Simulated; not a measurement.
# As2Li6, HSE06: a self-consistent calculation at fixed positions

Program: an electronic-structure code (development build), plane waves with its own PAW datasets. The cell is strained, with displaced atoms. It was generated, and needn't be a real material.

## Input

Lengths are in Å, energies in eV and positions fractional. Keys for the starting density, mixing and convergence are left out.

```yaml
crystal:
  lattice:
    - [2.19796, 3.800473, 0.021445]
    - [-2.19541, 3.799001, 0.011709]
    - [0.017334, 0.034077, 7.84982]
  atoms:
    - { symbol: As, position: [0.33437, 0.330726, 0.251786] }
    - { symbol: As, position: [0.658826, 0.676828, 0.767816] }
    - { symbol: Li, position: [0.030026, 0.950109, 0.244087] }
    - { symbol: Li, position: [0.034542, 0.001046, 0.7574] }
    - { symbol: Li, position: [0.356223, 0.309314, 0.59299] }
    - { symbol: Li, position: [0.697605, 0.632832, 0.108564] }
    - { symbol: Li, position: [0.33965, 0.319462, 0.898713] }
    - { symbol: Li, position: [0.685964, 0.648013, 0.412514] }
kpoints:
  mp_grid: { grid: [3, 3, 1], shift: [0, 0, 0] }
magnetization:
  spin_polarized: false
scf:
  occupations: { method: fermi_dirac }
hamiltonian:
  pseudopotentials: { kind: paw }
  xc: hse06
basis:
  ecutwfc: 420
```

## Result

The hybrid ran on the mesh above. Its free energy and density were then corrected to a 5×5×3 mesh, by adding the change that a PBE run showed between the two meshes.

- Free energy: -10949.0795 eV per cell, -1368.6349 eV per atom (its zero depends on the PAW datasets)
- Valence electrons: 48
- k-points at the start of the run: 5
- Spin: not polarised

Electrons near each atom are the smooth valence density's integral over a sphere (radii in Å: As 1.40, Li 1.40). The spheres may overlap, only waves up to 11 Å⁻¹ are summed, and the values aren't ionic charges.

| Atom | Electrons |
|---|---|
| As 1 | 14.14 |
| As 2 | 14.14 |
| Li 3 | 2.89 |
| Li 4 | 2.88 |
| Li 5 | 2.65 |
| Li 6 | 2.73 |
| Li 7 | 2.72 |
| Li 8 | 2.65 |

Long-wave Fourier components of the smooth valence density, as its integral over the cell times exp(-iG·r), in electrons:

| h k l | d, Å | Re | Im |
|---|---|---|---|
| 0 0 1 | 7.849 | 1.37 | -0.11 |
| 0 0 2 | 3.925 | -24.9 | 2.85 |
| 1 0 0 | 3.804 | -12.1 | -0.64 |
| 0 1 0 | 3.802 | -11.1 | 0.29 |
| 1 1 0 | 3.800 | -12.1 | -0.24 |
| 1 0 1 | 3.435 | -14.8 | 0.07 |
| 1 1 1 | 3.432 | 15.3 | -1.25 |
| 0 1 1 | 3.423 | -15.4 | 2.28 |
| 0 1 -1 | 3.421 | 14.5 | -0.06 |
| 1 0 -1 | 3.413 | 14.5 | 1.85 |
| 1 1 -1 | 3.408 | -15.9 | -1.03 |
| 1 0 2 | 2.743 | 3.93 | 0.07 |
| 1 1 2 | 2.742 | 6.29 | -1.22 |
| 0 1 2 | 2.732 | 2.40 | -1.62 |

This state isn't known to be the ground state.
